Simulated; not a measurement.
# O4N4Fe4, a composed functional: a self-consistent calculation at fixed positions

Program: an electronic-structure code (development build), plane waves with its own PAW datasets. The cell is a known structure type with other elements put in, at an estimated volume. It was generated, and needn't be a real material.

## Input

Lengths are in Å, energies in eV and positions fractional. Keys for the starting density, mixing and convergence are left out.

```yaml
crystal:
  lattice:
    - [4.71020558, 0.0, 0.0]
    - [0.0, 4.76991241, 0.0]
    - [-0.87407019, 0.0, 4.84331419]
  atoms:
    - { symbol: O, position: [0.0636, 0.3244, 0.3476] }
    - { symbol: O, position: [0.9364, 0.8244, 0.1524] }
    - { symbol: O, position: [0.9364, 0.6756, 0.6524] }
    - { symbol: O, position: [0.0636, 0.1756, 0.8476] }
    - { symbol: "N", position: [0.4402, 0.7546, 0.4782] }
    - { symbol: "N", position: [0.5598, 0.2546, 0.0218] }
    - { symbol: "N", position: [0.5598, 0.2454, 0.5218] }
    - { symbol: "N", position: [0.4402, 0.7454, 0.9782] }
    - { symbol: Fe, position: [0.2911, 0.0472, 0.2151] }
    - { symbol: Fe, position: [0.7089, 0.5472, 0.2849] }
    - { symbol: Fe, position: [0.7089, 0.9528, 0.7849] }
    - { symbol: Fe, position: [0.2911, 0.4528, 0.7151] }
kpoints:
  mp_grid: { grid: [4, 4, 4], shift: [0.5, 0.5, 0.5] }
magnetization:
  spin_polarized: false
scf:
  occupations: { method: fermi_dirac, width: 0.0209 }
  lower_state_search: "off"
hamiltonian:
  pseudopotentials: { kind: paw }
  xc: { exchange: { rpbe: 0.52, slater: 0.48 }, correlation: pbesol }
basis:
  ecutwfc: 420
```

## Result

- Free energy: -21522.1232 eV per cell, -1793.5103 eV per atom (its zero depends on the PAW datasets)
- Energy extrapolated to zero smearing: -21522.1151 eV per cell
- Valence electrons: 108
- k-points at the start of the run: 16
- Spin: not polarised

Electrons near each atom are the smooth valence density's integral over a sphere (radii in Å: O 0.95, N 1.02, Fe 1.40). The spheres may overlap, only waves up to 11 Å⁻¹ are summed, and the values aren't ionic charges.

| Atom | Electrons |
|---|---|
| O 1 | 5.56 |
| O 2 | 5.56 |
| O 3 | 5.56 |
| O 4 | 5.56 |
| N 5 | 4.70 |
| N 6 | 4.70 |
| N 7 | 4.70 |
| N 8 | 4.70 |
| Fe 9 | 16.74 |
| Fe 10 | 16.74 |
| Fe 11 | 16.74 |
| Fe 12 | 16.74 |

Long-wave Fourier components of the smooth valence density, as its integral over the cell times exp(-iG·r), in electrons:

| h k l | d, Å | Re | Im |
|---|---|---|---|
| 1 0 0 | 4.635 | -9.97 | 0.00 |
| 0 1 1 | 3.398 | 14.4 | 0.00 |
| 0 1 -1 | 3.398 | 14.4 | 0.00 |
| 1 1 0 | 3.324 | -14.6 | 0.00 |
| 1 -1 0 | 3.324 | 14.6 | 0.00 |
| 1 1 -1 | 2.920 | 39.5 | 0.00 |
| 1 -1 -1 | 2.920 | 39.5 | 0.00 |
| 1 1 1 | 2.591 | -33.1 | 0.00 |
| 1 -1 1 | 2.591 | -33.1 | 0.00 |
| 0 0 2 | 2.422 | -30.4 | 0.00 |
| 0 2 0 | 2.385 | 13.3 | 0.00 |
| 1 0 -2 | 2.322 | 4.94 | 0.00 |
| 2 0 0 | 2.318 | -15.8 | 0.00 |
| 0 1 2 | 2.159 | 4.08 | 0.00 |

This state isn't known to be the ground state.
